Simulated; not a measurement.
# Mn2O6La2, r2SCAN: a self-consistent calculation at fixed positions

Program: an electronic-structure code (development build), plane waves with its own PAW datasets. The cell is a known structure type with other elements put in, at an estimated volume. It was generated, and needn't be a real material.

## Input

Lengths are in Å, energies in eV and positions fractional. Keys for the starting density, mixing and convergence are left out.

```yaml
crystal:
  lattice:
    - [0.0, 4.00126139, 4.00126139]
    - [4.00126139, 0.0, 4.00126139]
    - [4.00126139, 4.00126139, 0.0]
  atoms:
    - { symbol: Mn, position: [0.0, 0.0, 0.0], spin: 4.5 }
    - { symbol: Mn, position: [0.5, 0.5, 0.5], spin: 4.5 }
    - { symbol: O, position: [0.75, 0.25, 0.25] }
    - { symbol: O, position: [0.25, 0.75, 0.75] }
    - { symbol: O, position: [0.25, 0.75, 0.25] }
    - { symbol: O, position: [0.75, 0.25, 0.75] }
    - { symbol: O, position: [0.25, 0.25, 0.75] }
    - { symbol: O, position: [0.75, 0.75, 0.25] }
    - { symbol: La, position: [0.25, 0.25, 0.25] }
    - { symbol: La, position: [0.75, 0.75, 0.75] }
kpoints:
  mp_grid: { grid: [4, 4, 4], shift: [0.0, 0.0, 0.0] }
magnetization:
  spin_polarized: true
scf:
  occupations: { method: fermi_dirac }
hamiltonian:
  pseudopotentials: { kind: paw }
  xc: r2scan
basis:
  ecutwfc: 500
```

## Result

- Free energy: -23762.5103 eV per cell, -2376.2510 eV per atom (its zero depends on the PAW datasets)
- Energy extrapolated to zero smearing: -23762.4798 eV per cell
- Valence electrons: 88
- k-points at the start of the run: 8
- Spin: collinear
- Total spin moment of the cell: about 8.0 μB

Electrons near each atom are the smooth valence density's integral over a sphere (radii in Å: Mn 1.40, O 0.95, La 1.40). The spheres may overlap, only waves up to 11 Å⁻¹ are summed, and the values aren't ionic charges. The spin moments are the program's own, from other spheres that don't overlap.

| Atom | Electrons | Spin moment, μB |
|---|---|---|
| Mn 1 | 15.01 | 3.42 |
| Mn 2 | 15.01 | 3.42 |
| O 3 | 5.70 | 0.03 |
| O 4 | 5.70 | 0.03 |
| O 5 | 5.70 | 0.03 |
| O 6 | 5.70 | 0.03 |
| O 7 | 5.70 | 0.03 |
| O 8 | 5.70 | 0.03 |
| La 9 | 7.98 | 0.01 |
| La 10 | 7.98 | 0.01 |

Long-wave Fourier components of the smooth valence density, as its integral over the cell times exp(-iG·r), in electrons:

| h k l | d, Å | Re | Im |
|---|---|---|---|
| 0 1 1 | 4.001 | 22.3 | 0.00 |
| 1 0 1 | 4.001 | 22.3 | 0.00 |
| 1 1 0 | 4.001 | 22.3 | 0.00 |
| 0 1 -1 | 2.829 | 18.2 | 0.00 |
| 1 0 -1 | 2.829 | 18.2 | 0.00 |
| 1 1 2 | 2.829 | 18.2 | 0.00 |
| 1 -1 0 | 2.829 | 18.2 | 0.00 |
| 1 2 1 | 2.829 | 18.2 | 0.00 |
| 2 1 1 | 2.829 | 18.2 | 0.00 |
| 0 0 2 | 2.310 | -9.26 | 0.00 |
| 0 2 0 | 2.310 | -9.26 | 0.00 |
| 2 0 0 | 2.310 | -9.26 | 0.00 |
| 2 2 2 | 2.310 | -9.26 | 0.00 |
| 0 2 2 | 2.001 | 36.0 | 0.00 |

This state isn't known to be the ground state.
